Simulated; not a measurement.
# BiRb2NaO6, a composed functional: a self-consistent calculation at fixed positions

Program: an electronic-structure code (development build), plane waves with its own PAW datasets. The cell is a known structure type with other elements put in, at an estimated volume, with no exact symmetry. It was generated, and needn't be a real material.

## Input

Lengths are in Å, energies in eV and positions fractional. Keys for the starting density, mixing and convergence are left out.

```yaml
crystal:
  lattice:
    - [0.11211417, 4.34583242, 4.37138302]
    - [4.55399548, -0.00772718, 4.49122437]
    - [4.4794839, 4.39116319, 0.0667834]
  atoms:
    - { symbol: Bi, position: [0.99338, 0.988431, 0.005508] }
    - { symbol: Rb, position: [0.236988, 0.253767, 0.232504] }
    - { symbol: Rb, position: [0.73022, 0.761609, 0.757965] }
    - { symbol: Na, position: [0.503164, 0.485161, 0.505253] }
    - { symbol: O, position: [0.754554, 0.253586, 0.240434] }
    - { symbol: O, position: [0.24089, 0.771316, 0.21425] }
    - { symbol: O, position: [0.263696, 0.757649, 0.768675] }
    - { symbol: O, position: [0.776514, 0.245624, 0.772148] }
    - { symbol: O, position: [0.228651, 0.273216, 0.740292] }
    - { symbol: O, position: [0.732126, 0.774449, 0.254769] }
kpoints:
  mp_grid: { grid: [4, 4, 4], shift: [0.0, 0.5, 0.5] }
magnetization:
  spin_polarized: false
scf:
  occupations: { method: gaussian, width: 0.0362 }
  lower_state_search: "off"
hamiltonian:
  pseudopotentials: { kind: paw }
  xc: { exchange: { pbe: 0.64, b88: 0.36 }, correlation: pbe }
basis:
  ecutwfc: 420
```

## Result

- Free energy: -23841.0710 eV per cell, -2384.1071 eV per atom (its zero depends on the PAW datasets)
- Energy extrapolated to zero smearing: -23841.0654 eV per cell
- Valence electrons: 78
- k-points at the start of the run: 32
- Spin: not polarised

Electrons near each atom are the smooth valence density's integral over a sphere (radii in Å: Bi 1.40, Rb 1.40, Na 1.40, O 0.95). The spheres may overlap, only waves up to 11 Å⁻¹ are summed, and the values aren't ionic charges.

| Atom | Electrons |
|---|---|
| Bi 1 | 13.25 |
| Rb 2 | 7.48 |
| Rb 3 | 7.48 |
| Na 4 | 8.55 |
| O 5 | 5.40 |
| O 6 | 5.50 |
| O 7 | 5.46 |
| O 8 | 5.52 |
| O 9 | 5.38 |
| O 10 | 5.47 |

Long-wave Fourier components of the smooth valence density, as its integral over the cell times exp(-iG·r), in electrons:

| h k l | d, Å | Re | Im |
|---|---|---|---|
| 0 1 0 | 5.168 | 4.95 | 0.06 |
| 1 1 1 | 5.156 | 6.87 | 0.19 |
| 0 0 1 | 5.055 | 6.99 | -0.07 |
| 1 0 0 | 4.986 | 4.16 | 0.57 |
| 0 1 1 | 4.458 | 16.6 | 0.21 |
| 1 1 0 | 4.395 | 16.4 | -0.76 |
| 1 0 1 | 4.372 | 16.9 | -1.23 |
| 1 2 1 | 3.198 | 14.9 | 4.32 |
| 1 1 2 | 3.135 | 15.4 | 2.98 |
| 0 1 -1 | 3.119 | 14.9 | 3.32 |
| 1 -1 0 | 3.107 | 14.1 | 2.97 |
| 2 1 1 | 3.080 | 14.5 | 1.14 |
| 1 0 -1 | 3.066 | 14.2 | -0.27 |
| 1 2 2 | 2.715 | 3.53 | 0.28 |

This state isn't known to be the ground state.
